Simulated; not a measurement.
# Fe2O4Tl2, PBE +U: a self-consistent calculation at fixed positions

Program: an electronic-structure code (development build), plane waves with its own PAW datasets. The cell is strained, with displaced atoms. It was generated, and needn't be a real material.

## Input

Lengths are in Å, energies in eV and positions fractional. Keys for the starting density, mixing and convergence are left out.

```yaml
crystal:
  lattice:
    - [5.5907, 0.128499, -0.064514]
    - [-2.684067, 4.63474, -0.099318]
    - [-0.130823, -3.26603, 4.961701]
  atoms:
    - { symbol: Fe, position: [0.381537, 0.734439, 0.114828], spin: 4.0 }
    - { symbol: Fe, position: [0.632412, 0.257338, 0.89142], spin: -4.0 }
    - { symbol: O, position: [0.524284, 0.005076, 0.475632] }
    - { symbol: O, position: [0.482297, 0.016275, 0.026375] }
    - { symbol: O, position: [0.985397, 0.478899, 0.998048] }
    - { symbol: O, position: [0.469492, 0.468883, 0.9721] }
    - { symbol: Tl, position: [0.117407, 0.212315, 0.325758] }
    - { symbol: Tl, position: [0.842809, 0.767985, 0.623935] }
kpoints:
  mp_grid: { grid: [4, 5, 4], shift: [0.5, 0.5, 0.0] }
magnetization:
  spin_polarized: true
scf:
  occupations: { method: fermi_dirac }
hamiltonian:
  pseudopotentials: { kind: paw }
  xc: pbe
  hubbard:
    projectors: all-electron-ortho-atomic
    sites: [{ species: Fe, l: d, u_eff: 2.59 }]
basis:
  ecutwfc: 420
```

## Result

- Free energy: -34111.8185 eV per cell, -4263.9773 eV per atom (its zero depends on the PAW datasets)
- Energy extrapolated to zero smearing: -34111.8120 eV per cell
- Valence electrons: 82
- k-points at the start of the run: 40
- Spin: collinear
- Total spin moment of the cell: about 0.0 μB

Electrons near each atom are the smooth valence density's integral over a sphere (radii in Å: Fe 1.40, O 0.95, Tl 1.40). The spheres may overlap, only waves up to 11 Å⁻¹ are summed, and the values aren't ionic charges. The spin moments are the program's own, from other spheres that don't overlap.

| Atom | Electrons | Spin moment, μB |
|---|---|---|
| Fe 1 | 18.25 | 2.86 |
| Fe 2 | 17.80 | -2.93 |
| O 3 | 5.66 | 0.04 |
| O 4 | 5.84 | 0.00 |
| O 5 | 5.86 | -0.05 |
| O 6 | 5.97 | 0.01 |
| Tl 7 | 11.11 | -0.01 |
| Tl 8 | 11.12 | 0.02 |

Long-wave Fourier components of the smooth valence density, as its integral over the cell times exp(-iG·r), in electrons:

| h k l | d, Å | Re | Im |
|---|---|---|---|
| 0 0 1 | 4.867 | 20.2 | -2.96 |
| 1 0 0 | 4.579 | -17.3 | 2.08 |
| 0 1 -1 | 4.538 | -16.3 | -1.52 |
| 1 -1 0 | 4.466 | -11.9 | 1.94 |
| 1 0 -1 | 4.159 | 1.96 | -2.80 |
| 1 -1 1 | 3.972 | -2.13 | 0.60 |
| 0 1 0 | 3.852 | 1.29 | -2.25 |
| 0 1 -2 | 2.960 | -35.5 | 1.67 |
| 1 -1 -1 | 2.871 | -33.6 | -1.14 |
| 1 0 1 | 2.863 | -34.1 | -3.13 |
| 2 -1 0 | 2.793 | 32.9 | -1.02 |
| 1 1 -1 | 2.783 | 34.0 | -1.77 |
| 1 -2 1 | 2.677 | 32.3 | -1.51 |
| 1 0 -2 | 2.562 | -5.70 | 2.92 |

This state isn't known to be the ground state.
